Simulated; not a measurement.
# Br6TlNa3, r2SCAN: a self-consistent calculation at fixed positions

Program: an electronic-structure code (development build), plane waves with its own PAW datasets. The cell is a known structure type with other elements put in, at an estimated volume. It was generated, and needn't be a real material.

## Input

Lengths are in Å, energies in eV and positions fractional. Keys for the starting density, mixing and convergence are left out.

```yaml
crystal:
  lattice:
    - [0.0, 7.3069, 0.0]
    - [7.3069, 0.0, 0.0]
    - [3.65345, 3.65345, -5.18693]
  atoms:
    - { symbol: Br, position: [0.0, 0.29, 0.0] }
    - { symbol: Br, position: [0.29, 0.0, 0.0] }
    - { symbol: Br, position: [0.0, 0.71, 0.0] }
    - { symbol: Br, position: [0.71, 0.0, 0.0] }
    - { symbol: Tl, position: [0.0, 0.0, 0.0] }
    - { symbol: Br, position: [0.21, 0.21, 0.58] }
    - { symbol: Br, position: [0.79, 0.79, 0.42] }
    - { symbol: Na, position: [0.5, 0.5, 0.0] }
    - { symbol: Na, position: [0.75, 0.25, 0.5] }
    - { symbol: Na, position: [0.25, 0.75, 0.5] }
kpoints:
  mp_grid: { grid: [3, 3, 4], shift: [0.5, 0.5, 0.5] }
magnetization:
  spin_polarized: false
scf:
  occupations: { method: fermi_dirac }
  lower_state_search: "off"
hamiltonian:
  pseudopotentials: { kind: paw }
  xc: r2scan
basis:
  ecutwfc: 500
```

## Result

- Free energy: -32673.4184 eV per cell, -3267.3418 eV per atom (its zero depends on the PAW datasets)
- Energy extrapolated to zero smearing: -32673.4174 eV per cell
- Valence electrons: 82
- k-points at the start of the run: 12
- Spin: not polarised

Electrons near each atom are the smooth valence density's integral over a sphere (radii in Å: Br 1.40, Tl 1.40, Na 1.40). The spheres may overlap, only waves up to 11 Å⁻¹ are summed, and the values aren't ionic charges.

| Atom | Electrons |
|---|---|
| Br 1 | 6.70 |
| Br 2 | 6.70 |
| Br 3 | 6.70 |
| Br 4 | 6.70 |
| Tl 5 | 13.52 |
| Br 6 | 6.57 |
| Br 7 | 6.57 |
| Na 8 | 8.10 |
| Na 9 | 8.14 |
| Na 10 | 8.14 |

Long-wave Fourier components of the smooth valence density, as its integral over the cell times exp(-iG·r), in electrons:

| h k l | d, Å | Re | Im |
|---|---|---|---|
| 0 1 0 | 5.974 | 14.1 | 0.00 |
| 0 1 1 | 5.974 | 14.1 | 0.00 |
| 1 0 0 | 5.974 | 14.1 | 0.00 |
| 1 0 1 | 5.974 | 14.1 | 0.00 |
| 0 0 1 | 5.187 | 14.2 | 0.00 |
| 1 1 1 | 5.167 | 7.52 | 0.00 |
| 1 -1 0 | 5.167 | 7.52 | 0.00 |
| 1 1 0 | 3.661 | 18.5 | 0.00 |
| 1 1 2 | 3.661 | 18.5 | 0.00 |
| 1 -1 1 | 3.661 | 18.5 | 0.00 |
| 1 -1 -1 | 3.661 | 18.5 | 0.00 |
| 0 2 1 | 3.653 | 38.3 | 0.00 |
| 2 0 1 | 3.653 | 38.3 | 0.00 |
| 0 1 2 | 3.126 | 0.93 | 0.00 |

This state isn't known to be the ground state.
